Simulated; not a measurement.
# OsZr7O16, r2SCAN: a self-consistent calculation at fixed positions

Program: an electronic-structure code (development build), plane waves with its own PAW datasets. The cell is a crystal's, with a point defect. It was generated, and needn't be a real material.

## Input

Lengths are in Å, energies in eV and positions fractional. Keys for the starting density, mixing and convergence are left out.

```yaml
crystal:
  lattice:
    - [0.0, 5.08993685, 5.08993685]
    - [5.08993685, 0.0, 5.08993685]
    - [5.08993685, 5.08993685, 0.0]
  atoms:
    - { symbol: Os, position: [0.0, 0.0, 0.0], spin: 4.0 }
    - { symbol: Zr, position: [0.0, 0.0, 0.5] }
    - { symbol: Zr, position: [0.0, 0.5, 0.0] }
    - { symbol: Zr, position: [0.0, 0.5, 0.5] }
    - { symbol: Zr, position: [0.5, 0.0, 0.0] }
    - { symbol: Zr, position: [0.5, 0.0, 0.5] }
    - { symbol: Zr, position: [0.5, 0.5, 0.0] }
    - { symbol: Zr, position: [0.5, 0.5, 0.5] }
    - { symbol: O, position: [0.124451727, 0.124451727, 0.124451727] }
    - { symbol: O, position: [0.124451727, 0.124451727, 0.626644819] }
    - { symbol: O, position: [0.124451727, 0.626644819, 0.124451727] }
    - { symbol: O, position: [0.125, 0.625, 0.625] }
    - { symbol: O, position: [0.626644819, 0.124451727, 0.124451727] }
    - { symbol: O, position: [0.625, 0.125, 0.625] }
    - { symbol: O, position: [0.625, 0.625, 0.125] }
    - { symbol: O, position: [0.625, 0.625, 0.625] }
    - { symbol: O, position: [0.375, 0.375, 0.375] }
    - { symbol: O, position: [0.375, 0.375, 0.875] }
    - { symbol: O, position: [0.375, 0.875, 0.375] }
    - { symbol: O, position: [0.373355181, 0.875548273, 0.875548273] }
    - { symbol: O, position: [0.875, 0.375, 0.375] }
    - { symbol: O, position: [0.875548273, 0.373355181, 0.875548273] }
    - { symbol: O, position: [0.875548273, 0.875548273, 0.373355181] }
    - { symbol: O, position: [0.875548273, 0.875548273, 0.875548273] }
kpoints:
  mp_grid: { grid: [3, 3, 3], shift: [0.0, 0.0, 0.0] }
magnetization:
  spin_polarized: true
scf:
  occupations: { method: fermi_dirac }
hamiltonian:
  pseudopotentials: { kind: paw }
  xc: r2scan
basis:
  ecutwfc: 500
```

## Result

- Free energy: -49897.5101 eV per cell, -2079.0629 eV per atom (its zero depends on the PAW datasets)
- Energy extrapolated to zero smearing: -49897.5100 eV per cell
- Valence electrons: 196
- k-points at the start of the run: 4
- Spin: collinear, with every site's spin moment under 0.01 μB

Electrons near each atom are the smooth valence density's integral over a sphere (radii in Å: Os 1.40, Zr 1.40, O 0.95). The spheres may overlap, only waves up to 11 Å⁻¹ are summed, and the values aren't ionic charges.

| Atom | Electrons |
|---|---|
| Os 1 | 14.58 |
| Zr 2 | 10.11 |
| Zr 3 | 10.11 |
| Zr 4 | 10.11 |
| Zr 5 | 10.11 |
| Zr 6 | 10.11 |
| Zr 7 | 10.11 |
| Zr 8 | 10.10 |
| O 9 | 5.80 |
| O 10 | 5.80 |
| O 11 | 5.80 |
| O 12 | 5.84 |
| O 13 | 5.80 |
| O 14 | 5.84 |
| O 15 | 5.84 |
| O 16 | 5.84 |
| O 17 | 5.84 |
| O 18 | 5.84 |
| O 19 | 5.84 |
| O 20 | 5.80 |
| O 21 | 5.84 |
| O 22 | 5.80 |
| O 23 | 5.80 |
| O 24 | 5.80 |

Long-wave Fourier components of the smooth valence density, as its integral over the cell times exp(-iG·r), in electrons:

| h k l | d, Å | Re | Im |
|---|---|---|---|
| 0 0 1 | 5.877 | 4.10 | 0.00 |
| 0 1 0 | 5.877 | 4.10 | 0.00 |
| 1 0 0 | 5.877 | 4.10 | 0.00 |
| 1 1 1 | 5.877 | 4.10 | 0.00 |
| 0 1 1 | 5.090 | 4.21 | 0.00 |
| 1 0 1 | 5.090 | 4.21 | 0.00 |
| 1 1 0 | 5.090 | 4.21 | 0.00 |
| 0 1 -1 | 3.599 | 3.41 | 0.00 |
| 1 0 -1 | 3.599 | 3.41 | 0.00 |
| 1 1 2 | 3.599 | 3.41 | 0.00 |
| 1 2 1 | 3.599 | 3.41 | 0.00 |
| 1 -1 0 | 3.599 | 3.41 | 0.00 |
| 2 1 1 | 3.599 | 3.41 | 0.00 |
| 0 1 2 | 3.069 | 3.28 | 0.00 |

This state isn't known to be the ground state.
